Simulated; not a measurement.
# IAs4O5K, r2SCAN: a self-consistent calculation at fixed positions

Program: an electronic-structure code (development build), plane waves with its own PAW datasets. The cell is a crystal's, with a point defect. It was generated, and needn't be a real material.

## Input

Lengths are in Å, energies in eV and positions fractional. Keys for the starting density, mixing and convergence are left out.

```yaml
crystal:
  lattice:
    - [2.620699, 4.561678, -0.014435]
    - [-2.664027, 4.586694, -0.012977]
    - [-0.002532, -0.027478, 9.198789]
  atoms:
    - { symbol: I, position: [0.962028, 0.964309, 0.99603] }
    - { symbol: As, position: [0.309561, 0.324393, 0.203615] }
    - { symbol: As, position: [0.687014, 0.665024, 0.209593] }
    - { symbol: As, position: [0.384192, 0.320451, 0.788455] }
    - { symbol: As, position: [0.657662, 0.688143, 0.791617] }
    - { symbol: O, position: [0.517681, 0.977353, 0.322373] }
    - { symbol: O, position: [0.030413, 0.503609, 0.313699] }
    - { symbol: O, position: [0.976782, 0.490612, 0.667174] }
    - { symbol: O, position: [0.523914, 0.988522, 0.693826] }
    - { symbol: O, position: [0.527625, 0.503746, 0.675026] }
    - { symbol: K, position: [0.975003, 0.009888, 0.482537] }
kpoints:
  mp_grid: { grid: [4, 4, 2], shift: [0.5, 0.0, 0.5] }
magnetization:
  spin_polarized: false
scf:
  occupations: { method: fermi_dirac, width: 0.0908 }
  lower_state_search: "off"
hamiltonian:
  pseudopotentials: { kind: paw }
  xc: r2scan
basis:
  ecutwfc: 500
```

## Result

- Free energy: -31369.2136 eV per cell, -2851.7467 eV per atom (its zero depends on the PAW datasets)
- Energy extrapolated to zero smearing: -31369.2101 eV per cell
- Valence electrons: 116
- k-points at the start of the run: 16
- Spin: not polarised

Electrons near each atom are the smooth valence density's integral over a sphere (radii in Å: I 1.40, As 1.40, O 0.95, K 1.40). The spheres may overlap, only waves up to 11 Å⁻¹ are summed, and the values aren't ionic charges.

| Atom | Electrons |
|---|---|
| I 1 | 15.10 |
| As 2 | 14.87 |
| As 3 | 14.60 |
| As 4 | 14.63 |
| As 5 | 15.47 |
| O 6 | 5.74 |
| O 7 | 5.91 |
| O 8 | 5.62 |
| O 9 | 5.96 |
| O 10 | 5.79 |
| K 11 | 7.78 |

Long-wave Fourier components of the smooth valence density, as its integral over the cell times exp(-iG·r), in electrons:

| h k l | d, Å | Re | Im |
|---|---|---|---|
| 0 0 1 | 9.199 | 10.0 | 4.75 |
| 0 0 2 | 4.599 | -38.7 | -3.25 |
| 0 1 0 | 4.595 | -7.42 | 3.49 |
| 1 1 0 | 4.574 | -22.9 | 6.76 |
| 1 0 0 | 4.557 | -10.6 | 8.26 |
| 0 1 -1 | 4.115 | 3.57 | 5.36 |
| 0 1 1 | 4.106 | 3.48 | -0.22 |
| 1 1 -1 | 4.105 | 4.76 | -2.84 |
| 1 0 -1 | 4.089 | 6.02 | 12.5 |
| 1 1 1 | 4.086 | 4.74 | 14.5 |
| 1 0 1 | 4.078 | -2.72 | -9.84 |
| 0 1 -2 | 3.255 | 35.6 | -6.56 |
| 1 1 -2 | 3.253 | 45.1 | 4.31 |
| 0 1 2 | 3.247 | 31.8 | 9.29 |

This state isn't known to be the ground state.
